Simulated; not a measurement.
# S4C3Na2N4, PBEsol: a self-consistent calculation at fixed positions

Program: an electronic-structure code (development build), plane waves with its own PAW datasets. The cell is a crystal's, with a point defect. It was generated, and needn't be a real material.

## Input

Lengths are in Å, energies in eV and positions fractional. Keys for the starting density, mixing and convergence are left out.

```yaml
crystal:
  lattice:
    - [4.620794, 3.245633, 0.072676]
    - [4.564126, -3.161972, 0.115043]
    - [0.164239, 0.056342, -7.878686]
  atoms:
    - { symbol: S, position: [0.219459, 0.371214, 0.844412] }
    - { symbol: S, position: [0.623819, 0.764459, 0.655835] }
    - { symbol: S, position: [0.754932, 0.661594, 0.164234] }
    - { symbol: S, position: [0.380294, 0.223062, 0.317884] }
    - { symbol: C, position: [0.748923, 0.491951, 0.609831] }
    - { symbol: C, position: [0.486191, 0.748852, 0.11841] }
    - { symbol: C, position: [0.218998, 0.512349, 0.393587] }
    - { symbol: Na, position: [0.106015, 0.871107, 0.765741] }
    - { symbol: Na, position: [0.911912, 0.101437, 0.258274] }
    - { symbol: "N", position: [0.721984, 0.157062, 0.942476] }
    - { symbol: "N", position: [0.86347, 0.287717, 0.544254] }
    - { symbol: "N", position: [0.261592, 0.827463, 0.042671] }
    - { symbol: "N", position: [0.166889, 0.735946, 0.465912] }
kpoints:
  mp_grid: { grid: [4, 4, 3], shift: [0.5, 0.5, 0.0] }
magnetization:
  spin_polarized: false
scf:
  occupations: { method: methfessel_paxton, width: 0.2718 }
  lower_state_search: "off"
hamiltonian:
  pseudopotentials: { kind: paw }
  xc: pbesol
basis:
  ecutwfc: 420
```

## Result

- Free energy: -8733.7331 eV per cell, -671.8256 eV per atom (its zero depends on the PAW datasets)
- Energy extrapolated to zero smearing: -8733.7247 eV per cell
- Valence electrons: 74
- k-points at the start of the run: 24
- Spin: not polarised

Electrons near each atom are the smooth valence density's integral over a sphere (radii in Å: S 1.32, C 1.06, Na 1.40, N 1.02). The spheres may overlap, only waves up to 11 Å⁻¹ are summed, and the values aren't ionic charges.

| Atom | Electrons |
|---|---|
| S 1 | 4.76 |
| S 2 | 5.87 |
| S 3 | 5.86 |
| S 4 | 5.50 |
| C 5 | 5.03 |
| C 6 | 4.59 |
| C 7 | 4.38 |
| Na 8 | 8.34 |
| Na 9 | 8.27 |
| N 10 | 4.08 |
| N 11 | 5.16 |
| N 12 | 4.87 |
| N 13 | 4.95 |

Long-wave Fourier components of the smooth valence density, as its integral over the cell times exp(-iG·r), in electrons:

| h k l | d, Å | Re | Im |
|---|---|---|---|
| 0 0 1 | 7.880 | -2.28 | -2.23 |
| 1 0 0 | 5.299 | 8.73 | -1.46 |
| 0 1 0 | 5.211 | 4.06 | 5.28 |
| 1 1 0 | 4.593 | 14.4 | -3.03 |
| 1 0 1 | 4.421 | -2.37 | 0.85 |
| 1 0 -1 | 4.374 | -7.13 | -3.34 |
| 0 1 -1 | 4.369 | 12.0 | 4.29 |
| 0 1 1 | 4.324 | 1.75 | 1.04 |
| 1 1 1 | 3.968 | 1.09 | 0.62 |
| 1 1 -1 | 3.968 | -0.06 | -0.59 |
| 0 0 2 | 3.940 | -6.31 | -1.02 |
| 1 -1 0 | 3.203 | -2.76 | 2.33 |
| 1 0 2 | 3.180 | 5.51 | 4.10 |
| 0 1 -2 | 3.160 | -18.2 | -1.38 |

This state isn't known to be the ground state.
